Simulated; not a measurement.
# Au12Sn12Cs4, a composed functional: a self-consistent calculation at fixed positions

Program: an electronic-structure code (development build), plane waves with its own PAW datasets. The cell is a slab in vacuum. It was generated, and needn't be a real material.

## Input

Lengths are in Å, energies in eV and positions fractional. Keys for the starting density, mixing and convergence are left out.

```yaml
crystal:
  lattice:
    - [4.801145, 0.0, 0.0]
    - [0.095616, -9.658379, 0.0]
    - [0.0, 0.0, 31.34650964]
  atoms:
    - { symbol: Au, position: [0.276749, 0.073795, 0.47198654] }
    - { symbol: Au, position: [0.309472, 0.05893, 0.72883743] }
    - { symbol: Au, position: [0.774942, 0.927103, 0.34920149] }
    - { symbol: Au, position: [0.785588, 0.925672, 0.59955714] }
    - { symbol: Au, position: [0.260569, 0.584499, 0.2956095] }
    - { symbol: Au, position: [0.275711, 0.572247, 0.54562244] }
    - { symbol: Au, position: [0.266416, 0.56532, 0.39826789] }
    - { symbol: Au, position: [0.245715, 0.568549, 0.65317411] }
    - { symbol: Au, position: [0.744028, 0.417637, 0.27435788] }
    - { symbol: Au, position: [0.746399, 0.421305, 0.52680888] }
    - { symbol: Au, position: [0.790744, 0.419564, 0.41590263] }
    - { symbol: Au, position: [0.744036, 0.400215, 0.67144901] }
    - { symbol: Sn, position: [0.277961, 0.377328, 0.47478839] }
    - { symbol: Sn, position: [0.265994, 0.378695, 0.72569521] }
    - { symbol: Sn, position: [0.730149, 0.620302, 0.34488902] }
    - { symbol: Sn, position: [0.785361, 0.610368, 0.59768508] }
    - { symbol: Sn, position: [0.24485, 0.855831, 0.29159994] }
    - { symbol: Sn, position: [0.292371, 0.876175, 0.55209972] }
    - { symbol: Sn, position: [0.271347, 0.872667, 0.39905481] }
    - { symbol: Sn, position: [0.286619, 0.882775, 0.6495143] }
    - { symbol: Sn, position: [0.757883, 0.118237, 0.27116257] }
    - { symbol: Sn, position: [0.760576, 0.111144, 0.52234964] }
    - { symbol: Sn, position: [0.751716, 0.125207, 0.42578991] }
    - { symbol: Sn, position: [0.776578, 0.118373, 0.67536411] }
    - { symbol: Cs, position: [0.258479, 0.254613, 0.34938027] }
    - { symbol: Cs, position: [0.243297, 0.258408, 0.59828698] }
    - { symbol: Cs, position: [0.764645, 0.744095, 0.47584933] }
    - { symbol: Cs, position: [0.769443, 0.713038, 0.72779757] }
kpoints:
  mp_grid: { grid: [4, 2, 1], shift: [0.0, 0.5, 0.0] }
magnetization:
  spin_polarized: false
scf:
  occupations: { method: fermi_dirac }
  lower_state_search: "off"
hamiltonian:
  pseudopotentials: { kind: paw }
  xc: { exchange: r2scan, correlation: pbe }
efield:
  axis: 3
  dipole_correction: true
  amplitude: 0.226
basis:
  ecutwfc: 500
```

## Result

- Free energy: -253140.5977 eV per cell, -9040.7356 eV per atom (its zero depends on the PAW datasets)
- Energy extrapolated to zero smearing: -253140.4086 eV per cell
- Valence electrons: 432
- k-points at the start of the run: 4
- Spin: not polarised

Electrons near each atom are the smooth valence density's integral over a sphere (radii in Å: Au 1.40, Sn 1.40, Cs 1.40). The spheres may overlap, only waves up to 11 Å⁻¹ are summed, and the values aren't ionic charges.

| Atom | Electrons |
|---|---|
| Au 1 | 17.88 |
| Au 2 | 17.72 |
| Au 3 | 17.80 |
| Au 4 | 17.86 |
| Au 5 | 17.85 |
| Au 6 | 17.86 |
| Au 7 | 17.85 |
| Au 8 | 17.82 |
| Au 9 | 17.74 |
| Au 10 | 17.86 |
| Au 11 | 17.84 |
| Au 12 | 17.85 |
| Sn 13 | 12.11 |
| Sn 14 | 12.04 |
| Sn 15 | 12.12 |
| Sn 16 | 12.12 |
| Sn 17 | 12.08 |
| Sn 18 | 12.16 |
| Sn 19 | 12.12 |
| Sn 20 | 12.14 |
| Sn 21 | 11.99 |
| Sn 22 | 12.16 |
| Sn 23 | 12.18 |
| Sn 24 | 12.12 |
| Cs 25 | 6.73 |
| Cs 26 | 6.74 |
| Cs 27 | 6.74 |
| Cs 28 | 6.70 |

Long-wave Fourier components of the smooth valence density, as its integral over the cell times exp(-iG·r), in electrons:

| h k l | d, Å | Re | Im |
|---|---|---|---|
| 0 0 1 | 31.346 | -272 | -4.13 |
| 0 0 2 | 15.673 | -4.47 | 0.38 |
| 0 0 3 | 10.449 | 89.8 | 5.41 |
| 0 1 0 | 9.658 | -27.9 | -2.50 |
| 0 1 1 | 9.230 | 30.6 | 9.13 |
| 0 1 -1 | 9.230 | 5.49 | -13.2 |
| 0 1 2 | 8.223 | 0.38 | -3.93 |
| 0 1 -2 | 8.223 | 2.21 | -0.92 |
| 0 0 4 | 7.837 | 4.27 | -1.86 |
| 0 1 3 | 7.093 | -40.7 | 18.6 |
| 0 1 -3 | 7.093 | 19.5 | 42.0 |
| 0 0 5 | 6.269 | -52.2 | -6.12 |
| 0 1 4 | 6.085 | 51.4 | -47.5 |
| 0 1 -4 | 6.085 | -45.3 | -55.7 |

This state isn't known to be the ground state.
